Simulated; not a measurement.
# ZnWF3, HSE06: a self-consistent calculation at fixed positions

Program: an electronic-structure code (development build), plane waves with its own PAW datasets. The cell is a known structure type with other elements put in, then strained and with its atoms displaced. It was generated, and needn't be a real material.

## Input

Lengths are in Å, energies in eV and positions fractional. Keys for the starting density, mixing and convergence are left out.

```yaml
crystal:
  lattice:
    - [3.914571, 0.055224, 0.021569]
    - [0.055224, 3.879003, 0.032286]
    - [0.021569, 0.032286, 3.735808]
  atoms:
    - { symbol: Zn, position: [0.549442, 0.475719, 0.527804] }
    - { symbol: W, position: [0.033339, 0.062631, 0.95858] }
    - { symbol: F, position: [0.544239, 0.465021, 0.980753] }
    - { symbol: F, position: [0.038543, 0.448273, 0.537323] }
    - { symbol: F, position: [0.463857, 0.017084, 0.48365] }
kpoints:
  mp_grid: { grid: [3, 3, 3], shift: [0, 0, 0] }
magnetization:
  spin_polarized: false
scf:
  occupations: { method: cold, width: 0.1702 }
hamiltonian:
  pseudopotentials: { kind: paw }
  xc: hse06
basis:
  ecutwfc: 420
```

## Result

The hybrid ran on the mesh above. Its free energy and density were then corrected to a 5×5×5 mesh, by adding the change that a PBE run showed between the two meshes.

- Free energy: -16119.7810 eV per cell, -3223.9562 eV per atom (its zero depends on the PAW datasets)
- Valence electrons: 47
- k-points at the start of the run: 14
- Spin: not polarised

Electrons near each atom are the smooth valence density's integral over a sphere (radii in Å: Zn 1.40, W 1.40, F 0.96). The spheres may overlap, only waves up to 11 Å⁻¹ are summed, and the values aren't ionic charges.

| Atom | Electrons |
|---|---|
| Zn 1 | 12.87 |
| W 2 | 12.01 |
| F 3 | 6.88 |
| F 4 | 6.82 |
| F 5 | 6.80 |

Long-wave Fourier components of the smooth valence density, as its integral over the cell times exp(-iG·r), in electrons:

| h k l | d, Å | Re | Im |
|---|---|---|---|
| 1 0 0 | 3.913 | -5.72 | -0.16 |
| 0 1 0 | 3.877 | -6.33 | -8.79 |
| 0 0 1 | 3.735 | -6.23 | 5.46 |
| 1 1 0 | 2.794 | 8.28 | -6.38 |
| 1 0 1 | 2.717 | 8.74 | 1.46 |
| 1 -1 0 | 2.716 | 8.91 | -3.70 |
| 0 1 1 | 2.713 | 9.45 | -2.21 |
| 1 0 -1 | 2.687 | 8.79 | -1.36 |
| 0 1 -1 | 2.668 | 6.77 | 1.91 |
| 1 1 1 | 2.259 | 11.1 | 1.34 |
| 1 1 -1 | 2.216 | 9.07 | -3.22 |
| 1 -1 -1 | 2.201 | 9.90 | -1.33 |
| 1 -1 1 | 2.192 | 9.76 | 3.36 |
| 2 0 0 | 1.957 | 19.2 | -7.59 |

This state isn't known to be the ground state.
